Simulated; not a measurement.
# Re2Cl2, a composed functional: a self-consistent calculation at fixed positions

Program: an electronic-structure code (development build), plane waves with its own PAW datasets. The cell is a known structure type with other elements put in, at an estimated volume. It was generated, and needn't be a real material.

## Input

Lengths are in Å, energies in eV and positions fractional. Keys for the starting density, mixing and convergence are left out.

```yaml
crystal:
  lattice:
    - [0.0, 4.07601861, 0.0]
    - [4.07601861, 0.0, 0.0]
    - [2.03800931, 2.03800931, -4.96508319]
  atoms:
    - { symbol: Re, position: [0.116, 0.116, 0.768] }
    - { symbol: Re, position: [0.884, 0.884, 0.232] }
    - { symbol: Cl, position: [0.347, 0.347, 0.306] }
    - { symbol: Cl, position: [0.653, 0.653, 0.694] }
kpoints:
  mp_grid: { grid: [5, 5, 4], shift: [0.5, 0.5, 0.0] }
magnetization:
  spin_polarized: false
scf:
  occupations: { method: fermi_dirac }
  lower_state_search: "off"
hamiltonian:
  pseudopotentials: { kind: paw }
  xc:
    exchange: { pbe: { weight: 1.0, kappa: 0.619, mu: 0.157 } }
    correlation: { pbe: { weight: 1.0, beta: 0.0844 } }
basis:
  ecutwfc: 420
```

## Result

- Free energy: -23638.5241 eV per cell, -5909.6310 eV per atom (its zero depends on the PAW datasets)
- Energy extrapolated to zero smearing: -23638.4209 eV per cell
- Valence electrons: 44
- k-points at the start of the run: 33
- Spin: not polarised

Electrons near each atom are the smooth valence density's integral over a sphere (radii in Å: Re 1.40, Cl 1.28). The spheres may overlap, only waves up to 11 Å⁻¹ are summed, and the values aren't ionic charges.

| Atom | Electrons |
|---|---|
| Re 1 | 13.58 |
| Re 2 | 13.58 |
| Cl 3 | 6.28 |
| Cl 4 | 6.28 |

Long-wave Fourier components of the smooth valence density, as its integral over the cell times exp(-iG·r), in electrons:

| h k l | d, Å | Re | Im |
|---|---|---|---|
| 0 0 1 | 4.965 | -0.74 | 0.00 |
| 0 1 1 | 3.771 | 9.96 | 0.00 |
| 1 0 1 | 3.771 | 9.96 | 0.00 |
| 0 1 0 | 3.771 | 9.96 | 0.00 |
| 1 0 0 | 3.771 | 9.96 | 0.00 |
| 1 1 1 | 2.882 | 22.2 | 0.00 |
| 1 -1 0 | 2.882 | 22.2 | 0.00 |
| 0 1 2 | 2.570 | -2.53 | 0.00 |
| 1 0 2 | 2.570 | -2.53 | 0.00 |
| 0 1 -1 | 2.570 | -2.53 | 0.00 |
| 1 0 -1 | 2.570 | -2.53 | 0.00 |
| 1 1 2 | 2.493 | -0.18 | 0.00 |
| 1 -1 1 | 2.493 | -0.18 | 0.00 |
| 1 -1 -1 | 2.493 | -0.18 | 0.00 |

This state isn't known to be the ground state.
